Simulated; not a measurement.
# Cl2Li2O4H8, a composed functional: a self-consistent calculation at fixed positions

Program: an electronic-structure code (development build), plane waves with its own PAW datasets. The cell is a known structure type with other elements put in, at an estimated volume. It was generated, and needn't be a real material.

## Input

Lengths are in Å, energies in eV and positions fractional. Keys for the starting density, mixing and convergence are left out.

```yaml
crystal:
  lattice:
    - [5.205897, 0.0, 0.0]
    - [2.598951, 5.720604, 0.0]
    - [0.870911, 2.667068, 5.631987]
  atoms:
    - { symbol: Cl, position: [0.25544, 0.12204, 0.23322] }
    - { symbol: Cl, position: [0.74456, 0.87796, 0.76678] }
    - { symbol: Li, position: [0.309, 0.378, 0.483] }
    - { symbol: Li, position: [0.691, 0.622, 0.517] }
    - { symbol: O, position: [0.9858, 0.7182, 0.2951] }
    - { symbol: O, position: [0.0142, 0.2818, 0.7049] }
    - { symbol: O, position: [0.6131, 0.4807, 0.2914] }
    - { symbol: O, position: [0.3869, 0.5193, 0.7086] }
    - { symbol: H, position: [0.978946, 0.862133, 0.315071] }
    - { symbol: H, position: [0.021054, 0.137867, 0.684929] }
    - { symbol: H, position: [0.808113, 0.371732, 0.301509] }
    - { symbol: H, position: [0.191887, 0.628268, 0.698491] }
    - { symbol: H, position: [0.58352, 0.622471, 0.138905] }
    - { symbol: H, position: [0.41648, 0.377529, 0.861095] }
    - { symbol: H, position: [0.967163, 0.779301, 0.127484] }
    - { symbol: H, position: [0.032837, 0.220699, 0.872516] }
kpoints:
  mp_grid: { grid: [4, 4, 3], shift: [0.0, 0.5, 0.5] }
magnetization:
  spin_polarized: false
scf:
  occupations: { method: fermi_dirac, width: 0.0459 }
  lower_state_search: "off"
hamiltonian:
  pseudopotentials: { kind: paw }
  xc: { exchange: { rpbe: 0.49, b88: 0.51 }, correlation: pbesol }
total_charge: -2
basis:
  ecutwfc: 420
```

## Result

- Free energy: -4990.4739 eV per cell, -311.9046 eV per atom (its zero depends on the PAW datasets)
- Energy extrapolated to zero smearing: -4990.4661 eV per cell
- Valence electrons: 54
- k-points at the start of the run: 24
- Spin: not polarised

Electrons near each atom are the smooth valence density's integral over a sphere (radii in Å: Cl 1.28, Li 1.40, O 0.95, H 0.66). The spheres may overlap, only waves up to 11 Å⁻¹ are summed, and the values aren't ionic charges.

| Atom | Electrons |
|---|---|
| Cl 1 | 6.29 |
| Cl 2 | 6.29 |
| Li 3 | 3.28 |
| Li 4 | 3.28 |
| O 5 | 6.10 |
| O 6 | 6.10 |
| O 7 | 6.10 |
| O 8 | 6.10 |
| H 9 | 1.10 |
| H 10 | 1.10 |
| H 11 | 1.11 |
| H 12 | 1.11 |
| H 13 | 1.10 |
| H 14 | 1.10 |
| H 15 | 1.10 |
| H 16 | 1.10 |

Long-wave Fourier components of the smooth valence density, as its integral over the cell times exp(-iG·r), in electrons:

| h k l | d, Å | Re | Im |
|---|---|---|---|
| 0 0 1 | 5.632 | -8.47 | 0.00 |
| 0 1 0 | 5.170 | -9.11 | 0.00 |
| 0 1 1 | 5.029 | 9.85 | 0.00 |
| 1 0 0 | 4.732 | 2.63 | 0.00 |
| 1 1 0 | 4.489 | -1.56 | 0.00 |
| 1 1 1 | 4.230 | -3.21 | 0.00 |
| 1 0 -1 | 3.725 | 0.49 | 0.00 |
| 1 0 1 | 3.529 | 0.05 | 0.00 |
| 0 1 -1 | 3.189 | 2.54 | 0.00 |
| 0 1 2 | 3.090 | -1.47 | 0.00 |
| 1 2 1 | 3.067 | 1.93 | 0.00 |
| 1 1 -1 | 3.065 | 0.82 | 0.00 |
| 1 -1 -1 | 2.982 | 18.3 | 0.00 |
| 1 -1 0 | 2.955 | 14.2 | 0.00 |

This state isn't known to be the ground state.
